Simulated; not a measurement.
# Sr2Co4As8, r2SCAN: a self-consistent calculation at fixed positions

Program: an electronic-structure code (development build), plane waves with its own PAW datasets. The cell is a known structure type with other elements put in, then strained and with its atoms displaced. It was generated, and needn't be a real material.

## Input

Lengths are in Å, energies in eV and positions fractional. Keys for the starting density, mixing and convergence are left out.

```yaml
crystal:
  lattice:
    - [-5.158562, 0.019019, 0.055888]
    - [2.477265, -0.143186, 9.875134]
    - [2.561774, 4.869547, -0.095354]
  atoms:
    - { symbol: Sr, position: [0.654388, 0.243484, 0.232278] }
    - { symbol: Sr, position: [0.344683, 0.764215, 0.742534] }
    - { symbol: Co, position: [0.97137, 0.014906, 0.254881] }
    - { symbol: Co, position: [0.270018, 0.507294, 0.186006] }
    - { symbol: Co, position: [0.04263, 0.994513, 0.779345] }
    - { symbol: Co, position: [0.728808, 0.508672, 0.77728] }
    - { symbol: As, position: [0.338613, 0.143378, 0.652917] }
    - { symbol: As, position: [0.821923, 0.14937, 0.870342] }
    - { symbol: As, position: [0.023115, 0.346428, 0.839239] }
    - { symbol: As, position: [0.284388, 0.332072, 0.63544] }
    - { symbol: As, position: [0.596636, 0.849903, 0.304335] }
    - { symbol: As, position: [0.178072, 0.874726, 0.117334] }
    - { symbol: As, position: [0.970742, 0.606952, 0.143275] }
    - { symbol: As, position: [0.691328, 0.656327, 0.385001] }
kpoints:
  mp_grid: { grid: [4, 2, 4], shift: [0.0, 0.5, 0.0] }
magnetization:
  spin_polarized: false
scf:
  occupations: { method: fermi_dirac, width: 0.0747 }
  lower_state_search: "off"
hamiltonian:
  pseudopotentials: { kind: paw }
  xc: r2scan
basis:
  ecutwfc: 500
```

## Result

- Free energy: -66547.7982 eV per cell, -4753.4142 eV per atom (its zero depends on the PAW datasets)
- Energy extrapolated to zero smearing: -66547.7159 eV per cell
- Valence electrons: 208
- k-points at the start of the run: 16
- Spin: not polarised

Electrons near each atom are the smooth valence density's integral over a sphere (radii in Å: Sr 1.40, Co 1.39, As 1.40). The spheres may overlap, only waves up to 11 Å⁻¹ are summed, and the values aren't ionic charges.

| Atom | Electrons |
|---|---|
| Sr 1 | 8.17 |
| Sr 2 | 8.12 |
| Co 3 | 16.94 |
| Co 4 | 17.44 |
| Co 5 | 17.22 |
| Co 6 | 17.16 |
| As 7 | 15.14 |
| As 8 | 14.98 |
| As 9 | 14.99 |
| As 10 | 15.00 |
| As 11 | 15.09 |
| As 12 | 15.11 |
| As 13 | 15.06 |
| As 14 | 14.72 |

Long-wave Fourier components of the smooth valence density, as its integral over the cell times exp(-iG·r), in electrons:

| h k l | d, Å | Re | Im |
|---|---|---|---|
| 0 1 0 | 9.899 | 2.66 | -3.78 |
| 0 2 0 | 4.949 | 22.3 | -5.17 |
| 0 0 1 | 4.878 | 14.6 | 1.87 |
| 1 0 0 | 4.463 | 28.8 | -4.84 |
| 1 0 -1 | 4.461 | 25.4 | -5.89 |
| 1 -1 0 | 4.451 | 25.0 | 2.10 |
| 0 1 -1 | 4.424 | -46.2 | 0.48 |
| 1 -1 -1 | 4.400 | -44.7 | -2.99 |
| 0 1 1 | 4.328 | 41.9 | -0.28 |
| 1 1 -1 | 3.800 | -1.27 | 5.23 |
| 1 1 0 | 3.770 | 7.12 | -13.9 |
| 1 -2 0 | 3.749 | 4.27 | 1.49 |
| 1 -2 -1 | 3.689 | 1.57 | 5.14 |
| 0 2 -1 | 3.523 | 17.9 | 10.2 |

This state isn't known to be the ground state.
